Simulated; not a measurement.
# Cs2Sm2Zn2Li6, a composed functional: a self-consistent calculation at fixed positions

Program: an electronic-structure code (development build), plane waves with its own PAW datasets. The cell is a known structure type with other elements put in, at an estimated volume. It was generated, and needn't be a real material.

## Input

Lengths are in Å, energies in eV and positions fractional. Keys for the starting density, mixing and convergence are left out.

```yaml
crystal:
  lattice:
    - [3.817416, 0.0, 0.0]
    - [1.908708, -7.177443, 0.0]
    - [0.0, 0.0, -10.128954]
  atoms:
    - { symbol: Cs, position: [0.74339, 0.51322, 0.75] }
    - { symbol: Cs, position: [0.25661, 0.48678, 0.25] }
    - { symbol: Sm, position: [0.0, 0.0, 0.0] }
    - { symbol: Sm, position: [0.0, 0.0, 0.5] }
    - { symbol: Zn, position: [0.46023, 0.07954, 0.75] }
    - { symbol: Zn, position: [0.53977, 0.92046, 0.25] }
    - { symbol: Li, position: [0.3756, 0.2488, 0.94006] }
    - { symbol: Li, position: [0.6244, 0.7512, 0.44006] }
    - { symbol: Li, position: [0.6244, 0.7512, 0.05994] }
    - { symbol: Li, position: [0.3756, 0.2488, 0.55994] }
    - { symbol: Li, position: [0.05897, 0.88206, 0.75] }
    - { symbol: Li, position: [0.94103, 0.11794, 0.25] }
kpoints:
  mp_grid: { grid: [5, 3, 2], shift: [0.0, 0.5, 0.5] }
magnetization:
  spin_polarized: false
scf:
  occupations: { method: gaussian, width: 0.0192 }
  lower_state_search: "off"
hamiltonian:
  pseudopotentials: { kind: paw }
  xc: { exchange: { b88: 0.68, slater: 0.32 }, correlation: pbesol }
basis:
  ecutwfc: 420
```

## Result

- Free energy: -35424.7165 eV per cell, -2952.0597 eV per atom (its zero depends on the PAW datasets)
- Energy extrapolated to zero smearing: -35424.7036 eV per cell
- Valence electrons: 92
- k-points at the start of the run: 8
- Spin: not polarised

Electrons near each atom are the smooth valence density's integral over a sphere (radii in Å: Cs 1.40, Sm 1.40, Zn 1.40, Li 1.40). The spheres may overlap, only waves up to 11 Å⁻¹ are summed, and the values aren't ionic charges.

| Atom | Electrons |
|---|---|
| Cs 1 | 6.70 |
| Cs 2 | 6.70 |
| Sm 3 | 13.89 |
| Sm 4 | 13.89 |
| Zn 5 | 11.38 |
| Zn 6 | 11.38 |
| Li 7 | 2.85 |
| Li 8 | 2.85 |
| Li 9 | 2.85 |
| Li 10 | 2.85 |
| Li 11 | 2.92 |
| Li 12 | 2.92 |

Long-wave Fourier components of the smooth valence density, as its integral over the cell times exp(-iG·r), in electrons:

| h k l | d, Å | Re | Im |
|---|---|---|---|
| 0 1 0 | 7.177 | 37.6 | 0.00 |
| 0 1 1 | 5.856 | 9.66 | 0.00 |
| 0 1 -1 | 5.856 | -9.66 | 0.00 |
| 0 0 2 | 5.064 | -5.52 | 0.00 |
| 0 1 2 | 4.138 | 11.4 | 0.00 |
| 0 1 -2 | 4.138 | 11.4 | 0.00 |
| 1 0 0 | 3.689 | -0.12 | 0.00 |
| 1 1 0 | 3.689 | -0.12 | 0.00 |
| 0 2 0 | 3.589 | 30.6 | 0.00 |
| 1 0 1 | 3.466 | 0.17 | 0.00 |
| 1 0 -1 | 3.466 | -0.17 | 0.00 |
| 1 1 1 | 3.466 | -0.17 | 0.00 |
| 1 1 -1 | 3.466 | 0.17 | 0.00 |
| 0 2 1 | 3.383 | 12.7 | 0.00 |

This state isn't known to be the ground state.
